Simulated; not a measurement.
# S2O6Si2, PBE: a self-consistent calculation at fixed positions

Program: an electronic-structure code (development build), plane waves with its own PAW datasets. The cell is a known structure type with other elements put in, at an estimated volume. It was generated, and needn't be a real material.

## Input

Lengths are in Å, energies in eV and positions fractional. Keys for the starting density, mixing and convergence are left out.

```yaml
crystal:
  lattice:
    - [4.724612, 0.0, 3.805863]
    - [0.0, 5.017484, 0.0]
    - [-1.60218, 0.0, 3.805863]
  atoms:
    - { symbol: S, position: [0.3381, 0.75, 0.5866] }
    - { symbol: S, position: [0.6619, 0.25, 0.4134] }
    - { symbol: O, position: [0.8283, 0.0297, 0.3036] }
    - { symbol: O, position: [0.1717, 0.5297, 0.6964] }
    - { symbol: O, position: [0.1717, 0.9703, 0.6964] }
    - { symbol: O, position: [0.8283, 0.4703, 0.3036] }
    - { symbol: Si, position: [0.1979, 0.25, 0.1402] }
    - { symbol: Si, position: [0.8021, 0.75, 0.8598] }
    - { symbol: O, position: [0.6221, 0.25, 0.8169] }
    - { symbol: O, position: [0.3779, 0.75, 0.1831] }
kpoints:
  mp_grid: { grid: [3, 4, 5], shift: [0.5, 0.5, 0.5] }
magnetization:
  spin_polarized: false
scf:
  occupations: { method: fermi_dirac, width: 0.1031 }
  lower_state_search: "off"
hamiltonian:
  pseudopotentials: { kind: paw }
  xc: pbe
basis:
  ecutwfc: 420
```

## Result

- Free energy: -6471.9339 eV per cell, -647.1934 eV per atom (its zero depends on the PAW datasets)
- Energy extrapolated to zero smearing: -6471.9339 eV per cell
- Valence electrons: 56
- k-points at the start of the run: 16
- Spin: not polarised

Electrons near each atom are the smooth valence density's integral over a sphere (radii in Å: S 1.32, O 0.95, Si 1.40). The spheres may overlap, only waves up to 11 Å⁻¹ are summed, and the values aren't ionic charges.

| Atom | Electrons |
|---|---|
| S 1 | 8.31 |
| S 2 | 8.31 |
| O 3 | 5.94 |
| O 4 | 5.94 |
| O 5 | 5.94 |
| O 6 | 5.94 |
| Si 7 | 2.53 |
| Si 8 | 2.53 |
| O 9 | 5.74 |
| O 10 | 5.74 |

Long-wave Fourier components of the smooth valence density, as its integral over the cell times exp(-iG·r), in electrons:

| h k l | d, Å | Re | Im |
|---|---|---|---|
| 1 0 0 | 5.831 | -0.78 | 0.00 |
| 0 0 1 | 3.969 | -6.31 | 0.00 |
| 1 0 1 | 3.806 | 8.30 | 0.00 |
| 1 1 0 | 3.803 | 12.7 | 0.00 |
| 1 -1 0 | 3.803 | -12.7 | 0.00 |
| 0 1 1 | 3.113 | 0.85 | 0.00 |
| 0 1 -1 | 3.113 | -0.85 | 0.00 |
| 1 1 1 | 3.032 | -9.30 | 0.00 |
| 1 -1 1 | 3.032 | 9.30 | 0.00 |
| 1 0 -1 | 2.927 | -12.6 | 0.00 |
| 2 0 0 | 2.916 | -12.4 | 0.00 |
| 2 0 1 | 2.738 | 22.1 | 0.00 |
| 1 1 -1 | 2.528 | 4.14 | 0.00 |
| 1 -1 -1 | 2.528 | -4.14 | 0.00 |

This state isn't known to be the ground state.
